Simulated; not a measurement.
# Se4Zn4As2Ge2, PBE: a self-consistent calculation at fixed positions

Program: an electronic-structure code (development build), plane waves with its own PAW datasets. The cell is a stack of two films. It was generated, and needn't be a real material.

## Input

Lengths are in Å, energies in eV and positions fractional. Keys for the starting density, mixing and convergence are left out.

```yaml
crystal:
  lattice:
    - [4.046554, -0.005583, 0.064837]
    - [1.923718, -3.437885, 0.118996]
    - [0.334881, -0.536193, 20.887229]
  atoms:
    - { symbol: Se, position: [0.803739, 0.249249, 0.062106] }
    - { symbol: Se, position: [0.144524, 0.5625, 0.228559] }
    - { symbol: Se, position: [0.470033, 0.919024, 0.39215] }
    - { symbol: Se, position: [0.805054, 0.235175, 0.558201] }
    - { symbol: Zn, position: [0.13264, 0.570645, 0.100383] }
    - { symbol: Zn, position: [0.472099, 0.916453, 0.270073] }
    - { symbol: Zn, position: [0.803442, 0.24412, 0.436275] }
    - { symbol: Zn, position: [0.16084, 0.571297, 0.599762] }
    - { symbol: As, position: [0.584253, 0.156626, 0.714599] }
    - { symbol: As, position: [0.143787, 0.85389, 0.862111] }
    - { symbol: Ge, position: [0.746904, 0.55016, 0.802639] }
    - { symbol: Ge, position: [0.314454, 0.274024, 0.95026] }
kpoints:
  mp_grid: { grid: [5, 5, 1], shift: [0.0, 0.0, 0.0] }
magnetization:
  spin_polarized: false
scf:
  occupations: { method: fermi_dirac }
  lower_state_search: "off"
hamiltonian:
  pseudopotentials: { kind: paw }
  xc: pbe
basis:
  ecutwfc: 420
```

## Result

- Free energy: -53457.4237 eV per cell, -4454.7853 eV per atom (its zero depends on the PAW datasets)
- Energy extrapolated to zero smearing: -53457.3542 eV per cell
- Valence electrons: 170
- k-points at the start of the run: 13
- Spin: not polarised

Electrons near each atom are the smooth valence density's integral over a sphere (radii in Å: Se 1.40, Zn 1.40, As 1.40, Ge 1.40). The spheres may overlap, only waves up to 11 Å⁻¹ are summed, and the values aren't ionic charges.

| Atom | Electrons |
|---|---|
| Se 1 | 15.08 |
| Se 2 | 15.11 |
| Se 3 | 15.12 |
| Se 4 | 15.11 |
| Zn 5 | 11.26 |
| Zn 6 | 11.29 |
| Zn 7 | 11.24 |
| Zn 8 | 11.16 |
| As 9 | 13.66 |
| As 10 | 14.01 |
| Ge 11 | 12.74 |
| Ge 12 | 12.45 |

Long-wave Fourier components of the smooth valence density, as its integral over the cell times exp(-iG·r), in electrons:

| h k l | d, Å | Re | Im |
|---|---|---|---|
| 0 0 1 | 20.859 | 1.18 | 0.69 |
| 0 0 2 | 10.429 | -0.26 | 3.16 |
| 0 0 3 | 6.953 | -6.66 | -0.52 |
| 0 0 4 | 5.215 | -4.46 | -15.9 |
| 0 0 5 | 4.172 | 13.6 | -18.5 |
| 1 0 0 | 3.529 | 1.64 | 1.18 |
| 1 0 1 | 3.481 | -1.91 | -17.5 |
| 1 0 -1 | 3.478 | 25.7 | -20.4 |
| 0 0 6 | 3.476 | -54.8 | -14.3 |
| 1 1 0 | 3.441 | 7.04 | 12.6 |
| 0 1 0 | 3.432 | -6.24 | -17.4 |
| 1 1 1 | 3.425 | -7.96 | 24.3 |
| 0 1 1 | 3.414 | -2.36 | 0.93 |
| 1 1 -1 | 3.366 | -0.28 | -5.96 |

This state isn't known to be the ground state.
